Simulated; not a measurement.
# Fe2S2, r2SCAN +U: a self-consistent calculation at fixed positions

Program: an electronic-structure code (development build), plane waves with its own PAW datasets. The cell is a known structure type with other elements put in, at an estimated volume. It was generated, and needn't be a real material.

## Input

Lengths are in Å, energies in eV and positions fractional. Keys for the starting density, mixing and convergence are left out.

```yaml
crystal:
  lattice:
    - [0.0, 2.484151, 2.484151]
    - [2.484151, 0.0, 2.484151]
    - [4.968302, 4.968302, 0.0]
  atoms:
    - { symbol: Fe, position: [0.0, 0.0, 0.0] }
    - { symbol: Fe, position: [0.0, 0.0, 0.5] }
    - { symbol: S, position: [0.5, 0.5, 0.25] }
    - { symbol: S, position: [0.5, 0.5, 0.75] }
kpoints:
  mp_grid: { grid: [6, 6, 3], shift: [0.0, 0.0, 0.5] }
magnetization:
  spin_polarized: true
scf:
  occupations: { method: fermi_dirac }
hamiltonian:
  pseudopotentials: { kind: paw }
  xc: r2scan
  hubbard:
    projectors: all-electron-ortho-atomic
    sites: [{ species: Fe, l: d, u_eff: 1.92 }]
    double_counting: amf
basis:
  ecutwfc: 500
```

## Result

- Free energy: -10786.3866 eV per cell, -2696.5966 eV per atom (its zero depends on the PAW datasets)
- Energy extrapolated to zero smearing: -10786.3866 eV per cell
- Valence electrons: 44
- k-points at the start of the run: 56 (the crystal's symmetry wasn't imposed)
- Spin: collinear, with every site's spin moment under 0.01 μB

Electrons near each atom are the smooth valence density's integral over a sphere (radii in Å: Fe 1.40, S 1.32). The spheres may overlap, only waves up to 11 Å⁻¹ are summed, and the values aren't ionic charges.

| Atom | Electrons |
|---|---|
| Fe 1 | 15.31 |
| Fe 2 | 15.31 |
| S 3 | 5.54 |
| S 4 | 5.54 |

Long-wave Fourier components of the smooth valence density, as the integral over the cell of the density times exp(-iG·r), in electrons:

| h k l | d, Å | Re | Im |
|---|---|---|---|
| 0 0 2 | 2.869 | 17.2 | 0.00 |
| 0 1 0 | 2.869 | 17.2 | 0.00 |
| 1 0 0 | 2.869 | 17.2 | 0.00 |
| 1 1 2 | 2.869 | 17.2 | 0.00 |
| 0 1 2 | 2.484 | 23.7 | 0.00 |
| 1 0 2 | 2.484 | 23.7 | 0.00 |
| 1 1 0 | 2.484 | 23.7 | 0.00 |
| 0 1 -2 | 1.757 | 15.3 | 0.00 |
| 1 0 -2 | 1.757 | 15.3 | 0.00 |
| 1 1 4 | 1.757 | 15.3 | 0.00 |
| 1 2 2 | 1.757 | 15.6 | 0.00 |
| 1 -1 0 | 1.757 | 15.6 | 0.00 |
| 2 1 2 | 1.757 | 15.6 | 0.00 |
| 0 1 4 | 1.498 | 12.1 | 0.00 |

This state isn't known to be the ground state.
